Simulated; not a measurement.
# ZrTe2, PBE: a self-consistent calculation at fixed positions

Program: an electronic-structure code (development build), plane waves with its own PAW datasets. The cell is a known structure type with other elements put in, then strained and with its atoms displaced. It was generated, and needn't be a real material.

## Input

Lengths are in Å, energies in eV and positions fractional. Keys for the starting density, mixing and convergence are left out.

```yaml
crystal:
  lattice:
    - [2.055155, 3.591129, 0.058396]
    - [-2.083964, 3.607762, 0.062856]
    - [-0.007271, 0.114131, 6.44016]
  atoms:
    - { symbol: Zr, position: [0.024906, 0.117438, 0.035548] }
    - { symbol: Te, position: [0.367622, 0.305348, 0.258928] }
    - { symbol: Te, position: [0.776045, 0.577717, 0.733332] }
kpoints:
  mp_grid: { grid: [5, 5, 3], shift: [0.5, 0.5, 0.5] }
magnetization:
  spin_polarized: false
scf:
  occupations: { method: fermi_dirac }
  lower_state_search: "off"
hamiltonian:
  pseudopotentials: { kind: paw }
  xc: pbe
basis:
  ecutwfc: 420
```

## Result

- Free energy: -18144.7994 eV per cell, -6048.2665 eV per atom (its zero depends on the PAW datasets)
- Energy extrapolated to zero smearing: -18144.7975 eV per cell
- Valence electrons: 44
- k-points at the start of the run: 38
- Spin: not polarised

Electrons near each atom are the smooth valence density's integral over a sphere (radii in Å: Zr 1.40, Te 1.40). The spheres may overlap, only waves up to 11 Å⁻¹ are summed, and the values aren't ionic charges.

| Atom | Electrons |
|---|---|
| Zr 1 | 10.21 |
| Te 2 | 14.36 |
| Te 3 | 14.18 |

Long-wave Fourier components of the smooth valence density, as the integral over the cell of the density times exp(-iG·r), in electrons:

| h k l | d, Å | Re | Im |
|---|---|---|---|
| 0 0 1 | 6.437 | 7.46 | -2.21 |
| 0 1 0 | 3.600 | -8.08 | -9.97 |
| 1 1 0 | 3.598 | -7.24 | -4.57 |
| 1 0 0 | 3.575 | 1.44 | 1.60 |
| 0 0 2 | 3.219 | -13.9 | -3.70 |
| 1 1 1 | 3.188 | 20.1 | -6.66 |
| 0 1 1 | 3.168 | -9.26 | -10.6 |
| 1 0 1 | 3.146 | -10.9 | 5.31 |
| 0 1 -1 | 3.117 | 19.9 | 2.16 |
| 1 0 -1 | 3.105 | 23.0 | -8.30 |
| 1 1 -1 | 3.095 | -10.6 | -2.20 |
| 1 1 2 | 2.441 | 7.16 | -4.54 |
| 0 1 2 | 2.422 | 12.3 | 0.48 |
| 1 0 2 | 2.411 | 9.47 | -4.91 |

This state isn't known to be the ground state.
